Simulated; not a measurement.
# Dy4In2Ge4, PBE: a self-consistent calculation at fixed positions

Program: an electronic-structure code (development build), plane waves with its own PAW datasets. The cell is a slab in vacuum. It was generated, and needn't be a real material.

## Input

Lengths are in Å, energies in eV and positions fractional. Keys for the starting density, mixing and convergence are left out.

```yaml
crystal:
  lattice:
    - [7.29865, 0.0, 0.0]
    - [0.175809, 7.33947, 0.0]
    - [0.0, 0.0, 16.352981]
  atoms:
    - { symbol: Dy, position: [0.172767, 0.678131, 0.062692] }
    - { symbol: Dy, position: [0.316429, 0.180148, 0.063091] }
    - { symbol: Dy, position: [0.812406, 0.314126, 0.064846] }
    - { symbol: Dy, position: [0.670927, 0.810154, 0.064282] }
    - { symbol: In, position: [0.993815, 0.99972, 0.190466] }
    - { symbol: In, position: [0.503729, 0.495359, 0.185811] }
    - { symbol: Ge, position: [0.370735, 0.870186, 0.191955] }
    - { symbol: Ge, position: [0.096953, 0.370063, 0.187511] }
    - { symbol: Ge, position: [0.613801, 0.132358, 0.193267] }
    - { symbol: Ge, position: [0.874361, 0.628573, 0.19331] }
kpoints:
  mp_grid: { grid: [3, 3, 1], shift: [0.0, 0.0, 0.0] }
magnetization:
  spin_polarized: false
scf:
  occupations: { method: fermi_dirac }
  lower_state_search: "off"
hamiltonian:
  pseudopotentials: { kind: paw }
  xc: pbe
basis:
  ecutwfc: 420
```

## Result

- Free energy: -70781.4748 eV per cell, -7078.1475 eV per atom (its zero depends on the PAW datasets)
- Energy extrapolated to zero smearing: -70779.8540 eV per cell
- Valence electrons: 162
- k-points at the start of the run: 5
- Spin: not polarised

Electrons near each atom are the smooth valence density's integral over a sphere (radii in Å: Dy 1.40, In 1.40, Ge 1.40). The spheres may overlap, only waves up to 11 Å⁻¹ are summed, and the values aren't ionic charges.

| Atom | Electrons |
|---|---|
| Dy 1 | 17.88 |
| Dy 2 | 17.90 |
| Dy 3 | 17.90 |
| Dy 4 | 17.90 |
| In 5 | 11.38 |
| In 6 | 11.42 |
| Ge 7 | 12.83 |
| Ge 8 | 12.91 |
| Ge 9 | 12.85 |
| Ge 10 | 12.90 |

Long-wave Fourier components of the smooth valence density, as its integral over the cell times exp(-iG·r), in electrons:

| h k l | d, Å | Re | Im |
|---|---|---|---|
| 0 0 1 | 16.353 | 101 | -106 |
| 0 0 2 | 8.177 | -4.82 | -105 |
| 0 1 0 | 7.340 | -0.85 | -0.47 |
| 1 0 0 | 7.297 | 0.44 | 1.69 |
| 0 1 1 | 6.696 | -1.64 | -0.11 |
| 0 1 -1 | 6.696 | -0.73 | -0.58 |
| 1 0 1 | 6.663 | 1.73 | -0.55 |
| 1 0 -1 | 6.663 | -2.14 | 0.94 |
| 0 1 2 | 5.462 | -1.81 | 1.54 |
| 0 1 -2 | 5.462 | -0.20 | -1.17 |
| 0 0 3 | 5.451 | -39.5 | -33.0 |
| 1 0 2 | 5.444 | -0.16 | -2.18 |
| 1 0 -2 | 5.444 | -2.20 | -1.74 |
| 1 1 0 | 5.238 | -14.3 | -2.59 |

This state isn't known to be the ground state.
